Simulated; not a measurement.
# Au2Li2O4H8, a composed functional: a self-consistent calculation at fixed positions

Program: an electronic-structure code (development build), plane waves with its own PAW datasets. The cell is a known structure type with other elements put in, at an estimated volume. It was generated, and needn't be a real material.

## Input

Lengths are in Å, energies in eV and positions fractional. Keys for the starting density, mixing and convergence are left out.

```yaml
crystal:
  lattice:
    - [5.000101, 0.0, 0.0]
    - [2.496211, 5.49446, 0.0]
    - [0.836482, 2.561635, 5.409346]
  atoms:
    - { symbol: Au, position: [0.25544, 0.12204, 0.23322] }
    - { symbol: Au, position: [0.74456, 0.87796, 0.76678] }
    - { symbol: Li, position: [0.309, 0.378, 0.483] }
    - { symbol: Li, position: [0.691, 0.622, 0.517] }
    - { symbol: O, position: [0.9858, 0.7182, 0.2951] }
    - { symbol: O, position: [0.0142, 0.2818, 0.7049] }
    - { symbol: O, position: [0.6131, 0.4807, 0.2914] }
    - { symbol: O, position: [0.3869, 0.5193, 0.7086] }
    - { symbol: H, position: [0.978946, 0.862133, 0.315071] }
    - { symbol: H, position: [0.021054, 0.137867, 0.684929] }
    - { symbol: H, position: [0.808113, 0.371732, 0.301509] }
    - { symbol: H, position: [0.191887, 0.628268, 0.698491] }
    - { symbol: H, position: [0.58352, 0.622471, 0.138905] }
    - { symbol: H, position: [0.41648, 0.377529, 0.861095] }
    - { symbol: H, position: [0.967163, 0.779301, 0.127484] }
    - { symbol: H, position: [0.032837, 0.220699, 0.872516] }
kpoints:
  mp_grid: { grid: [4, 4, 4], shift: [0.0, 0.0, 0.0] }
magnetization:
  spin_polarized: false
scf:
  occupations: { method: fermi_dirac }
  lower_state_search: "off"
hamiltonian:
  pseudopotentials: { kind: paw }
  xc: { exchange: r2scan, correlation: pbe }
basis:
  ecutwfc: 500
```

## Result

- Free energy: -29137.4270 eV per cell, -1821.0892 eV per atom (its zero depends on the PAW datasets)
- Energy extrapolated to zero smearing: -29137.4270 eV per cell
- Valence electrons: 76
- k-points at the start of the run: 36
- Spin: not polarised

Electrons near each atom are the smooth valence density's integral over a sphere (radii in Å: Au 1.40, Li 1.40, O 0.95, H 0.66). The spheres may overlap, only waves up to 11 Å⁻¹ are summed, and the values aren't ionic charges.

| Atom | Electrons |
|---|---|
| Au 1 | 17.88 |
| Au 2 | 17.88 |
| Li 3 | 3.70 |
| Li 4 | 3.70 |
| O 5 | 6.18 |
| O 6 | 6.18 |
| O 7 | 6.17 |
| O 8 | 6.17 |
| H 9 | 1.21 |
| H 10 | 1.21 |
| H 11 | 1.22 |
| H 12 | 1.22 |
| H 13 | 1.21 |
| H 14 | 1.21 |
| H 15 | 1.21 |
| H 16 | 1.21 |

Long-wave Fourier components of the smooth valence density, as its integral over the cell times exp(-iG·r), in electrons:

| h k l | d, Å | Re | Im |
|---|---|---|---|
| 0 0 1 | 5.409 | -6.47 | 0.00 |
| 0 1 0 | 4.966 | 5.49 | 0.00 |
| 0 1 1 | 4.830 | -2.73 | 0.00 |
| 1 0 0 | 4.545 | 1.84 | 0.00 |
| 1 1 0 | 4.312 | -15.8 | 0.00 |
| 1 1 1 | 4.063 | -18.1 | 0.00 |
| 1 0 -1 | 3.578 | 18.5 | 0.00 |
| 1 0 1 | 3.389 | -17.4 | 0.00 |
| 0 1 -1 | 3.063 | 15.1 | 0.00 |
| 0 1 2 | 2.968 | -15.2 | 0.00 |
| 1 2 1 | 2.946 | -0.04 | 0.00 |
| 1 1 -1 | 2.944 | 10.6 | 0.00 |
| 1 -1 -1 | 2.864 | 30.6 | 0.00 |
| 1 -1 0 | 2.838 | 24.6 | 0.00 |

This state isn't known to be the ground state.
